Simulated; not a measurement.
# Sb2O8Li6, PBE: a self-consistent calculation at fixed positions

Program: an electronic-structure code (development build), plane waves with its own PAW datasets. The cell is strained, with displaced atoms. It was generated, and needn't be a real material.

## Input

Lengths are in Å, energies in eV and positions fractional. Keys for the starting density, mixing and convergence are left out.

```yaml
crystal:
  lattice:
    - [5.077827, -0.049067, -0.00029]
    - [-0.057972, 6.072615, -0.10102]
    - [-1.636367, -0.064844, 4.785367]
  atoms:
    - { symbol: Sb, position: [0.009344, 0.131532, 0.243122] }
    - { symbol: Sb, position: [0.994962, 0.852726, 0.789114] }
    - { symbol: O, position: [0.209357, 0.103148, 0.993214] }
    - { symbol: O, position: [0.800731, 0.090503, 0.518078] }
    - { symbol: O, position: [0.797535, 0.885078, 0.031816] }
    - { symbol: O, position: [0.225296, 0.900561, 0.489904] }
    - { symbol: O, position: [0.752401, 0.346228, 0.023024] }
    - { symbol: O, position: [0.26604, 0.371342, 0.487622] }
    - { symbol: O, position: [0.256955, 0.635888, 0.96529] }
    - { symbol: O, position: [0.766043, 0.664434, 0.521281] }
    - { symbol: Li, position: [0.986367, 0.609064, 0.245528] }
    - { symbol: Li, position: [0.000403, 0.395418, 0.752256] }
    - { symbol: Li, position: [0.495263, 0.141929, 0.742581] }
    - { symbol: Li, position: [0.515985, 0.860235, 0.240508] }
    - { symbol: Li, position: [0.504166, 0.420909, 0.237143] }
    - { symbol: Li, position: [0.507354, 0.568466, 0.746192] }
kpoints:
  mp_grid: { grid: [4, 3, 4], shift: [0.5, 0.0, 0.5] }
magnetization:
  spin_polarized: false
scf:
  occupations: { method: fermi_dirac }
  lower_state_search: "off"
hamiltonian:
  pseudopotentials: { kind: paw }
  xc: pbe
basis:
  ecutwfc: 420
```

## Result

- Free energy: -18743.7315 eV per cell, -1171.4832 eV per atom (its zero depends on the PAW datasets)
- Energy extrapolated to zero smearing: -18743.7315 eV per cell
- Valence electrons: 96
- k-points at the start of the run: 24
- Spin: not polarised

Electrons near each atom are the smooth valence density's integral over a sphere (radii in Å: Sb 1.40, O 0.95, Li 1.40). The spheres may overlap, only waves up to 11 Å⁻¹ are summed, and the values aren't ionic charges.

| Atom | Electrons |
|---|---|
| Sb 1 | 14.33 |
| Sb 2 | 14.59 |
| O 3 | 5.90 |
| O 4 | 5.78 |
| O 5 | 5.95 |
| O 6 | 5.75 |
| O 7 | 5.76 |
| O 8 | 5.72 |
| O 9 | 5.78 |
| O 10 | 5.83 |
| Li 11 | 3.39 |
| Li 12 | 3.34 |
| Li 13 | 3.41 |
| Li 14 | 3.47 |
| Li 15 | 3.34 |
| Li 16 | 3.59 |

Long-wave Fourier components of the smooth valence density, as the integral over the cell of the density times exp(-iG·r), in electrons:

| h k l | d, Å | Re | Im |
|---|---|---|---|
| 0 1 0 | 6.069 | 15.1 | 1.64 |
| 1 0 0 | 4.803 | 23.8 | -0.14 |
| 0 0 1 | 4.783 | 3.12 | -0.20 |
| 1 0 -1 | 4.122 | 2.69 | 0.65 |
| 1 -1 0 | 3.821 | 16.8 | -0.54 |
| 0 1 -1 | 3.820 | 13.4 | 2.49 |
| 1 1 0 | 3.714 | 13.4 | 1.94 |
| 0 1 1 | 3.697 | -11.2 | -1.19 |
| 1 1 -1 | 3.417 | 19.7 | 0.37 |
| 1 -1 -1 | 3.404 | -14.3 | -0.05 |
| 0 2 0 | 3.035 | -0.27 | 0.46 |
| 1 0 1 | 2.945 | 3.22 | -0.09 |
| 1 -1 1 | 2.691 | 8.06 | -3.05 |
| 1 1 1 | 2.611 | -6.10 | 0.16 |

This state isn't known to be the ground state.
